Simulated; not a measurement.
# Tl3Tm, r2SCAN: a self-consistent calculation at fixed positions

Program: an electronic-structure code (development build), plane waves with its own PAW datasets. The cell is a known structure type with other elements put in, then strained and with its atoms displaced. It was generated, and needn't be a real material.

## Input

Lengths are in Å, energies in eV and positions fractional. Keys for the starting density, mixing and convergence are left out.

```yaml
crystal:
  lattice:
    - [4.66749, 0.00048, 0.034615]
    - [0.00048, 4.590322, 0.027528]
    - [0.034615, 0.027528, 4.705931]
  atoms:
    - { symbol: Tl, position: [0.986947, 0.464171, 0.530194], spin: 0.0 }
    - { symbol: Tl, position: [0.4913, 0.996756, 0.468448], spin: 0.0 }
    - { symbol: Tl, position: [0.511123, 0.50807, 0.006853], spin: 0.0 }
    - { symbol: Tm, position: [0.006206, 0.999661, 0.991487], spin: 2.0 }
kpoints:
  mp_grid: { grid: [4, 4, 4], shift: [0.0, 0.5, 0.0] }
magnetization:
  spin_polarized: true
scf:
  occupations: { method: fermi_dirac, width: 0.0466 }
hamiltonian:
  pseudopotentials: { kind: paw }
  xc: r2scan
basis:
  ecutwfc: 500
```

## Result

- Free energy: -47299.6210 eV per cell, -11824.9053 eV per atom (its zero depends on the PAW datasets)
- Energy extrapolated to zero smearing: -47299.6049 eV per cell
- Valence electrons: 62
- k-points at the start of the run: 32
- Spin: collinear
- Total spin moment of the cell: about 1.5 μB

Electrons near each atom are the smooth valence density's integral over a sphere (radii in Å: Tl 1.40, Tm 1.40). The spheres may overlap, only waves up to 11 Å⁻¹ are summed, and the values aren't ionic charges. The spin moments are the program's own, from other spheres that don't overlap.

| Atom | Electrons | Spin moment, μB |
|---|---|---|
| Tl 1 | 11.39 | 0.00 |
| Tl 2 | 11.37 | 0.00 |
| Tl 3 | 11.38 | 0.00 |
| Tm 4 | 20.78 | 1.50 |

Long-wave Fourier components of the smooth valence density, as its integral over the cell times exp(-iG·r), in electrons:

| h k l | d, Å | Re | Im |
|---|---|---|---|
| 0 0 1 | 4.705 | 9.63 | 0.53 |
| 1 0 0 | 4.667 | 9.28 | 0.20 |
| 0 1 0 | 4.590 | 9.51 | -1.44 |
| 1 0 1 | 3.338 | 8.70 | 3.87 |
| 0 1 1 | 3.305 | 9.01 | 0.24 |
| 1 0 -1 | 3.289 | 8.95 | -4.45 |
| 1 1 0 | 3.273 | 9.12 | -4.38 |
| 1 -1 0 | 3.272 | 8.87 | 0.01 |
| 0 1 -1 | 3.266 | 8.25 | 3.59 |
| 1 1 1 | 2.711 | 32.8 | 1.62 |
| 1 -1 1 | 2.689 | 32.3 | -0.78 |
| 1 -1 -1 | 2.684 | 32.6 | -1.94 |
| 1 1 -1 | 2.663 | 31.7 | 0.34 |
| 0 0 2 | 2.353 | 27.6 | 1.07 |

This state isn't known to be the ground state. An open f shell has many self-consistent states, and a run often ends in a higher one.
